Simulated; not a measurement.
# Rh2Fe2, r2SCAN: a self-consistent calculation at fixed positions

Program: an electronic-structure code (development build), plane waves with its own PAW datasets. The cell is strained, with displaced atoms. It was generated, and needn't be a real material.

## Input

Lengths are in Å, energies in eV and positions fractional. Keys for the starting density, mixing and convergence are left out.

```yaml
crystal:
  lattice:
    - [3.012965, 0.061726, -2.992782]
    - [0.073337, 3.058379, 0.011612]
    - [2.971922, 0.084949, 2.951739]
  atoms:
    - { symbol: Rh, position: [0.995821, 0.518704, 0.494919] }
    - { symbol: Rh, position: [0.500539, 0.49158, 0.011549] }
    - { symbol: Fe, position: [0.005091, 0.995072, 0.986518] }
    - { symbol: Fe, position: [0.49324, 0.001483, 0.487761] }
kpoints:
  mp_grid: { grid: [4, 6, 4], shift: [0.0, 0.5, 0.0] }
magnetization:
  spin_polarized: false
scf:
  occupations: { method: fermi_dirac, width: 0.0734 }
  lower_state_search: "off"
hamiltonian:
  pseudopotentials: { kind: paw }
  xc: r2scan
basis:
  ecutwfc: 500
```

## Result

- Free energy: -21798.8376 eV per cell, -5449.7094 eV per atom (its zero depends on the PAW datasets)
- Energy extrapolated to zero smearing: -21798.7199 eV per cell
- Valence electrons: 66
- k-points at the start of the run: 48
- Spin: not polarised

Electrons near each atom are the smooth valence density's integral over a sphere (radii in Å: Rh 1.40, Fe 1.40). The spheres may overlap, only waves up to 11 Å⁻¹ are summed, and the values aren't ionic charges.

| Atom | Electrons |
|---|---|
| Rh 1 | 16.32 |
| Rh 2 | 16.32 |
| Fe 3 | 15.74 |
| Fe 4 | 15.76 |

Long-wave Fourier components of the smooth valence density, as the integral over the cell of the density times exp(-iG·r), in electrons:

| h k l | d, Å | Re | Im |
|---|---|---|---|
| 1 0 0 | 4.245 | 0.00 | -0.60 |
| 0 0 1 | 4.186 | -0.04 | -1.28 |
| 0 1 0 | 3.056 | 1.49 | 0.96 |
| 1 0 1 | 2.990 | 1.45 | 2.17 |
| 1 0 -1 | 2.972 | 1.46 | -2.41 |
| 0 1 1 | 2.516 | -0.07 | -0.11 |
| 1 1 0 | 2.514 | 0.03 | 0.93 |
| 1 -1 0 | 2.447 | 0.07 | -2.90 |
| 0 1 -1 | 2.423 | -0.01 | -2.05 |
| 1 1 1 | 2.191 | 33.2 | 1.14 |
| 1 -1 -1 | 2.139 | 32.3 | -0.60 |
| 2 0 0 | 2.123 | 32.1 | 0.52 |
| 1 1 -1 | 2.122 | 32.0 | -1.15 |
| 0 0 2 | 2.093 | 31.4 | 2.24 |

This state isn't known to be the ground state. Spin polarisation was switched off, and a magnetic state may lie much lower.
